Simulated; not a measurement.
# TiO4, a composed functional: a self-consistent calculation at fixed positions

Program: an electronic-structure code (development build), plane waves with its own PAW datasets. The system is an isolated atom, molecule or cluster in a periodic box.

## Input

Lengths are in Å, energies in eV and positions fractional. Keys for the starting density, mixing and convergence are left out.

```yaml
crystal:
  lattice:
    - [13.910135, 0.0, 0.0]
    - [0.0, 13.780837, 0.0]
    - [0.0, 0.0, 14.026955]
  atoms:
    - { symbol: Ti, position: [0.522622947, 0.521925561, 0.487953598] }
    - { symbol: O, position: [0.397565054, 0.484390952, 0.453934018] }
    - { symbol: O, position: [0.531222853, 0.594282421, 0.605745978] }
    - { symbol: O, position: [0.57837199, 0.598704825, 0.394254022] }
    - { symbol: O, position: [0.602434946, 0.401295175, 0.49972396] }
kpoints:
  mp_grid: { grid: [1, 1, 1], shift: [0.0, 0.0, 0.0] }
magnetization:
  spin_polarized: false
scf:
  occupations: { method: fermi_dirac }
  lower_state_search: "off"
hamiltonian:
  pseudopotentials: { kind: paw }
  xc: { exchange: { rpbe: 0.88, rpw86: 0.12 }, correlation: lyp }
basis:
  ecutwfc: 420
```

## Result

- Free energy: -4780.4246 eV per cell, -956.0849 eV per atom (its zero depends on the PAW datasets)
- Energy extrapolated to zero smearing: -4780.2059 eV per cell
- Valence electrons: 36
- k-points at the start of the run: 1
- Spin: not polarised

Electrons near each atom are the smooth valence density's integral over a sphere (radii in Å: Ti 1.40, O 0.95). The spheres may overlap, only waves up to 11 Å⁻¹ are summed, and the values aren't ionic charges.

| Atom | Electrons |
|---|---|
| Ti 1 | 11.66 |
| O 2 | 5.33 |
| O 3 | 5.29 |
| O 4 | 5.34 |
| O 5 | 5.25 |

Long-wave Fourier components of the smooth valence density, as its integral over the cell times exp(-iG·r), in electrons:

| h k l | d, Å | Re | Im |
|---|---|---|---|
| 0 0 1 | 14.027 | -32.4 | -2.59 |
| 1 0 0 | 13.910 | -31.9 | 5.61 |
| 0 1 0 | 13.781 | -31.8 | 4.31 |
| 1 0 1 | 9.877 | 28.7 | -2.98 |
| 1 0 -1 | 9.877 | 28.5 | -6.59 |
| 0 1 1 | 9.830 | 28.8 | -0.32 |
| 0 1 -1 | 9.830 | 28.8 | -5.24 |
| 1 1 0 | 9.790 | 27.4 | -8.65 |
| 1 -1 0 | 9.790 | 29.0 | 0.46 |
| 1 1 1 | 8.028 | -25.0 | 5.56 |
| 1 1 -1 | 8.028 | -25.5 | 7.65 |
| 1 -1 1 | 8.028 | -25.9 | -2.17 |
| 1 -1 -1 | 8.028 | -25.7 | 2.81 |
| 0 0 2 | 7.013 | 23.4 | 4.75 |

This state isn't known to be the ground state.
